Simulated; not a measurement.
# Ba3In2Br2O5, PBE: a self-consistent calculation at fixed positions

Program: an electronic-structure code (development build), plane waves with its own PAW datasets. The cell is a slab in vacuum. It was generated, and needn't be a real material.

## Input

Lengths are in Å, energies in eV and positions fractional. Keys for the starting density, mixing and convergence are left out.

```yaml
crystal:
  lattice:
    - [4.278058, 0.0, 0.0]
    - [-2.195103, 13.206676, 0.0]
    - [0.0, 0.0, 20.65812312]
  atoms:
    - { symbol: Ba, position: [0.47663, 0.0202, 0.50715709] }
    - { symbol: Ba, position: [0.334315, 0.718666, 0.53444323] }
    - { symbol: Ba, position: [0.634539, 0.320707, 0.47211732] }
    - { symbol: In, position: [0.130808, 0.200759, 0.58853958] }
    - { symbol: In, position: [0.984551, 0.850702, 0.41914534] }
    - { symbol: Br, position: [0.198557, 0.459721, 0.57299064] }
    - { symbol: Br, position: [0.789753, 0.598057, 0.44973075] }
    - { symbol: O, position: [0.586917, 0.226546, 0.58192567] }
    - { symbol: O, position: [0.087928, 0.20761, 0.49411569] }
    - { symbol: O, position: [0.441055, 0.82096, 0.42691579] }
    - { symbol: O, position: [0.868258, 0.846765, 0.52203273] }
    - { symbol: O, position: [0.976659, 0.99855, 0.41146042] }
kpoints:
  mp_grid: { grid: [4, 2, 1], shift: [0.0, 0.0, 0.0] }
magnetization:
  spin_polarized: false
scf:
  occupations: { method: fermi_dirac, width: 0.0134 }
  lower_state_search: "off"
hamiltonian:
  pseudopotentials: { kind: paw }
  xc: pbe
efield:
  axis: 3
  dipole_correction: true
  amplitude: 0.052
basis:
  ecutwfc: 420
```

## Result

- Free energy: -37452.9941 eV per cell, -3121.0828 eV per atom (its zero depends on the PAW datasets)
- Energy extrapolated to zero smearing: -37452.9887 eV per cell
- Valence electrons: 100
- k-points at the start of the run: 6
- Spin: not polarised

Electrons near each atom are the smooth valence density's integral over a sphere (radii in Å: Ba 1.40, In 1.40, Br 1.40, O 0.95). The spheres may overlap, only waves up to 11 Å⁻¹ are summed, and the values aren't ionic charges.

| Atom | Electrons |
|---|---|
| Ba 1 | 7.31 |
| Ba 2 | 7.38 |
| Ba 3 | 7.36 |
| In 4 | 11.75 |
| In 5 | 11.63 |
| Br 6 | 6.04 |
| Br 7 | 6.08 |
| O 8 | 5.59 |
| O 9 | 5.63 |
| O 10 | 5.56 |
| O 11 | 5.54 |
| O 12 | 5.51 |

Long-wave Fourier components of the smooth valence density, as its integral over the cell times exp(-iG·r), in electrons:

| h k l | d, Å | Re | Im |
|---|---|---|---|
| 0 0 1 | 20.658 | -91.1 | -0.09 |
| 0 1 0 | 13.207 | 16.9 | -1.28 |
| 0 1 1 | 11.127 | -0.77 | -5.01 |
| 0 1 -1 | 11.127 | -29.3 | 6.41 |
| 0 0 2 | 10.329 | 67.4 | 0.49 |
| 0 1 2 | 8.136 | -13.2 | 9.94 |
| 0 1 -2 | 8.136 | 33.5 | -8.59 |
| 0 0 3 | 6.886 | -36.8 | -1.16 |
| 0 2 0 | 6.603 | -19.9 | 7.86 |
| 0 2 1 | 6.290 | 27.2 | -13.3 |
| 0 2 -1 | 6.290 | 9.25 | -0.97 |
| 0 1 3 | 6.106 | 20.3 | -11.4 |
| 0 1 -3 | 6.106 | -28.2 | 7.50 |
| 0 2 2 | 5.564 | -28.7 | 15.2 |

This state isn't known to be the ground state.
